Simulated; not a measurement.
# BAsOH4, r2SCAN: a self-consistent calculation at fixed positions

Program: an electronic-structure code (development build), plane waves with its own PAW datasets. The system is an isolated atom, molecule or cluster in a periodic box.

## Input

Lengths are in Å, energies in eV and positions fractional. Keys for the starting density, mixing and convergence are left out.

```yaml
crystal:
  lattice:
    - [12.925418, 0.0, 0.0]
    - [0.0, 11.388082, 0.0]
    - [0.0, 0.0, 11.087309]
  atoms:
    - { symbol: B, position: [0.415506617, 0.543822186, 0.475726332] }
    - { symbol: As, position: [0.563262925, 0.520235422, 0.445541858] }
    - { symbol: O, position: [0.62344606, 0.515512044, 0.590301579] }
    - { symbol: H, position: [0.351435684, 0.564758221, 0.409698421] }
    - { symbol: H, position: [0.392061089, 0.537488807, 0.589188533] }
    - { symbol: H, position: [0.552030894, 0.398877788, 0.423583029] }
    - { symbol: H, position: [0.648564316, 0.601122212, 0.584632842] }
kpoints:
  mp_grid: { grid: [1, 1, 1], shift: [0.0, 0.0, 0.0] }
magnetization:
  spin_polarized: false
scf:
  occupations: { method: gaussian, width: 0.084 }
  lower_state_search: "off"
hamiltonian:
  pseudopotentials: { kind: paw }
  xc: r2scan
basis:
  ecutwfc: 500
```

## Result

- Free energy: -5650.8186 eV per cell, -807.2598 eV per atom (its zero depends on the PAW datasets)
- Energy extrapolated to zero smearing: -5650.8186 eV per cell
- Valence electrons: 28
- k-points at the start of the run: 1
- Spin: not polarised

Electrons near each atom are the smooth valence density's integral over a sphere (radii in Å: B 1.15, As 1.40, O 0.95, H 0.66). The spheres may overlap, only waves up to 11 Å⁻¹ are summed, and the values aren't ionic charges.

| Atom | Electrons |
|---|---|
| B 1 | 3.08 |
| As 2 | 14.92 |
| O 3 | 5.83 |
| H 4 | 0.84 |
| H 5 | 0.72 |
| H 6 | 0.77 |
| H 7 | 0.92 |

Long-wave Fourier components of the smooth valence density, as its integral over the cell times exp(-iG·r), in electrons:

| h k l | d, Å | Re | Im |
|---|---|---|---|
| 1 0 0 | 12.925 | -23.0 | 8.06 |
| 0 1 0 | 11.388 | -26.4 | 3.72 |
| 0 0 1 | 11.087 | -24.6 | -2.01 |
| 1 1 0 | 8.545 | 21.2 | -10.6 |
| 1 -1 0 | 8.545 | 22.2 | -4.90 |
| 1 0 1 | 8.415 | 19.4 | -4.48 |
| 1 0 -1 | 8.415 | 21.2 | -9.42 |
| 0 1 1 | 7.944 | 23.3 | -1.44 |
| 0 1 -1 | 7.944 | 23.2 | -5.09 |
| 1 1 1 | 6.768 | -18.1 | 6.62 |
| 1 1 -1 | 6.768 | -19.5 | 11.8 |
| 1 -1 1 | 6.768 | -18.7 | 2.23 |
| 1 -1 -1 | 6.768 | -20.5 | 6.12 |
| 2 0 0 | 6.463 | 11.1 | -12.8 |

This state isn't known to be the ground state.
